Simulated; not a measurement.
# CdCO2, PBE: a self-consistent calculation at fixed positions

Program: an electronic-structure code (development build), plane waves with its own PAW datasets. The system is an isolated atom, molecule or cluster in a periodic box.

## Input

Lengths are in Å, energies in eV and positions fractional. Keys for the starting density, mixing and convergence are left out.

```yaml
crystal:
  lattice:
    - [14.459377, 0.0, 0.0]
    - [0.0, 14.459377, 0.0]
    - [0.0, 0.0, 14.459377]
  atoms:
    - { symbol: Cd, position: [0.5, 0.5, 0.5] }
    - { symbol: C, position: [0.62573871, 0.5, 0.587228781] }
    - { symbol: O, position: [0.69108671, 0.5, 0.632562683] }
    - { symbol: O, position: [0.39067877, 0.5, 0.575839474] }
kpoints:
  mp_grid: { grid: [1, 1, 1], shift: [0.0, 0.0, 0.0] }
magnetization:
  spin_polarized: false
scf:
  occupations: { method: fermi_dirac, width: 0.0839 }
  lower_state_search: "off"
hamiltonian:
  pseudopotentials: { kind: paw }
  xc: pbe
basis:
  ecutwfc: 420
```

## Result

- Free energy: -9633.6220 eV per cell, -2408.4055 eV per atom (its zero depends on the PAW datasets)
- Energy extrapolated to zero smearing: -9633.6122 eV per cell
- Valence electrons: 36
- k-points at the start of the run: 1
- Spin: not polarised

Electrons near each atom are the smooth valence density's integral over a sphere (radii in Å: Cd 1.40, C 1.06, O 0.95). The spheres may overlap, only waves up to 11 Å⁻¹ are summed, and the values aren't ionic charges.

| Atom | Electrons |
|---|---|
| Cd 1 | 18.88 |
| C 2 | 4.70 |
| O 3 | 5.93 |
| O 4 | 5.41 |

Long-wave Fourier components of the smooth valence density, as its integral over the cell times exp(-iG·r), in electrons:

| h k l | d, Å | Re | Im |
|---|---|---|---|
| 0 0 1 | 14.459 | -32.1 | 9.31 |
| 0 1 0 | 14.459 | -35.3 | 0.00 |
| 1 0 0 | 14.459 | -28.9 | 4.06 |
| 0 1 1 | 10.224 | 31.5 | -9.13 |
| 0 1 -1 | 10.224 | 31.5 | 9.13 |
| 1 0 1 | 10.224 | 23.2 | -7.42 |
| 1 0 -1 | 10.224 | 30.3 | 2.88 |
| 1 1 0 | 10.224 | 28.4 | -4.00 |
| 1 -1 0 | 10.224 | 28.4 | -4.00 |
| 1 1 1 | 8.348 | -22.8 | 7.28 |
| 1 1 -1 | 8.348 | -29.8 | -2.82 |
| 1 -1 1 | 8.348 | -22.8 | 7.28 |
| 1 -1 -1 | 8.348 | -29.8 | -2.82 |
| 0 0 2 | 7.230 | 22.8 | -13.7 |

This state isn't known to be the ground state.
